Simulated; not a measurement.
# S4Nb2Na2, r2SCAN: a self-consistent calculation at fixed positions

Program: an electronic-structure code (development build), plane waves with its own PAW datasets. The cell is strained, with displaced atoms. It was generated, and needn't be a real material.

## Input

Lengths are in Å, energies in eV and positions fractional. Keys for the starting density, mixing and convergence are left out.

```yaml
crystal:
  lattice:
    - [1.649912, 2.894732, 0.007396]
    - [-1.649927, 2.894741, 0.001936]
    - [0.023553, 0.023244, 14.388931]
  atoms:
    - { symbol: S, position: [0.379125, 0.293612, 0.139562] }
    - { symbol: S, position: [0.577185, 0.686843, 0.626017] }
    - { symbol: S, position: [0.270692, 0.393651, 0.363706] }
    - { symbol: S, position: [0.719506, 0.619405, 0.87218] }
    - { symbol: Nb, position: [0.05039, 0.015353, 0.260085] }
    - { symbol: Nb, position: [0.018007, 0.00168, 0.752591] }
    - { symbol: Na, position: [0.923862, 0.950634, 0.005085] }
    - { symbol: Na, position: [0.938951, 0.023805, 0.489121] }
kpoints:
  mp_grid: { grid: [6, 6, 2], shift: [0.0, 0.0, 0.5] }
magnetization:
  spin_polarized: false
scf:
  occupations: { method: fermi_dirac }
  lower_state_search: "off"
hamiltonian:
  pseudopotentials: { kind: paw }
  xc: r2scan
basis:
  ecutwfc: 500
```

## Result

- Free energy: -15737.1856 eV per cell, -1967.1482 eV per atom (its zero depends on the PAW datasets)
- Energy extrapolated to zero smearing: -15737.1825 eV per cell
- Valence electrons: 68
- k-points at the start of the run: 36
- Spin: not polarised

Electrons near each atom are the smooth valence density's integral over a sphere (radii in Å: S 1.32, Nb 1.40, Na 1.40). The spheres may overlap, only waves up to 11 Å⁻¹ are summed, and the values aren't ionic charges.

| Atom | Electrons |
|---|---|
| S 1 | 5.50 |
| S 2 | 5.45 |
| S 3 | 5.74 |
| S 4 | 5.50 |
| Nb 5 | 11.51 |
| Nb 6 | 11.22 |
| Na 7 | 8.50 |
| Na 8 | 8.49 |

Long-wave Fourier components of the smooth valence density, as the integral over the cell of the density times exp(-iG·r), in electrons:

| h k l | d, Å | Re | Im |
|---|---|---|---|
| 0 0 1 | 14.389 | -0.71 | -1.39 |
| 0 0 2 | 7.194 | -8.07 | 2.41 |
| 0 0 3 | 4.796 | 1.23 | -0.96 |
| 0 0 4 | 3.597 | 16.2 | -1.43 |
| 1 1 0 | 2.895 | 19.3 | 2.63 |
| 0 0 5 | 2.878 | -0.87 | -2.04 |
| 0 1 0 | 2.867 | 20.1 | 0.35 |
| 1 0 0 | 2.867 | 19.6 | 2.14 |
| 1 1 1 | 2.840 | 2.14 | 4.17 |
| 1 1 -1 | 2.836 | -7.44 | 2.88 |
| 1 0 1 | 2.814 | -6.64 | 1.40 |
| 0 1 -1 | 2.812 | 5.76 | 2.75 |
| 0 1 1 | 2.811 | -6.28 | 1.45 |
| 1 0 -1 | 2.809 | 6.10 | 2.71 |

This state isn't known to be the ground state.
